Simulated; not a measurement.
# PC2H4, PBE: a self-consistent calculation at fixed positions

Program: an electronic-structure code (development build), plane waves with its own PAW datasets. The system is an isolated atom, molecule or cluster in a periodic box.

## Input

Lengths are in Å, energies in eV and positions fractional. Keys for the starting density, mixing and convergence are left out.

```yaml
crystal:
  lattice:
    - [11.004477, 0.0, 0.0]
    - [0.0, 11.328998, 0.0]
    - [0.0, 0.0, 11.602617]
  atoms:
    - { symbol: P, position: [0.603059948, 0.533582115, 0.579266878] }
    - { symbol: C, position: [0.514394282, 0.539913637, 0.467576637] }
    - { symbol: C, position: [0.457223866, 0.426768998, 0.429298692], spin: 1.0 }
    - { symbol: H, position: [0.618507791, 0.430529588, 0.639195869] }
    - { symbol: H, position: [0.495252639, 0.619511063, 0.422617411] }
    - { symbol: H, position: [0.381492209, 0.447567411, 0.360804131] }
    - { symbol: H, position: [0.413958433, 0.380488937, 0.497987406] }
kpoints:
  mp_grid: { grid: [1, 1, 1], shift: [0.0, 0.0, 0.0] }
magnetization:
  spin_polarized: true
scf:
  occupations: { method: gaussian, width: 0.0154 }
hamiltonian:
  pseudopotentials: { kind: paw }
  xc: pbe
basis:
  ecutwfc: 420
```

## Result

- Free energy: -1317.7074 eV per cell, -188.2439 eV per atom (its zero depends on the PAW datasets)
- Energy extrapolated to zero smearing: -1317.7074 eV per cell
- Valence electrons: 17
- k-points at the start of the run: 1
- Spin: collinear
- Total spin moment of the cell: about 1.0 μB

Electrons near each atom are the smooth valence density's integral over a sphere (radii in Å: P 1.39, C 1.06, H 0.66). The spheres may overlap, only waves up to 11 Å⁻¹ are summed, and the values aren't ionic charges. The spin moments are the program's own, from other spheres that don't overlap.

| Atom | Electrons | Spin moment, μB |
|---|---|---|
| P 1 | 5.20 | 0.04 |
| C 2 | 4.45 | -0.03 |
| C 3 | 4.20 | 0.12 |
| H 4 | 0.77 | 0.00 |
| H 5 | 0.89 | 0.00 |
| H 6 | 0.78 | 0.00 |
| H 7 | 0.89 | 0.00 |

Long-wave Fourier components of the smooth valence density, as its integral over the cell times exp(-iG·r), in electrons:

| h k l | d, Å | Re | Im |
|---|---|---|---|
| 0 0 1 | 11.603 | -14.4 | -0.64 |
| 0 1 0 | 11.329 | -14.9 | -0.44 |
| 1 0 0 | 11.005 | -14.4 | 1.70 |
| 0 1 1 | 8.106 | 11.9 | 0.76 |
| 0 1 -1 | 8.106 | 13.4 | -0.21 |
| 1 0 1 | 7.984 | 9.73 | -0.23 |
| 1 0 -1 | 7.984 | 14.9 | -2.36 |
| 1 1 0 | 7.894 | 11.2 | -1.25 |
| 1 -1 0 | 7.894 | 14.0 | -2.02 |
| 1 1 1 | 6.526 | -6.71 | 0.42 |
| 1 1 -1 | 6.526 | -12.5 | 1.65 |
| 1 -1 1 | 6.526 | -10.3 | 0.42 |
| 1 -1 -1 | 6.526 | -13.7 | 2.64 |
| 0 0 2 | 5.801 | 8.45 | 1.54 |

This state isn't known to be the ground state.
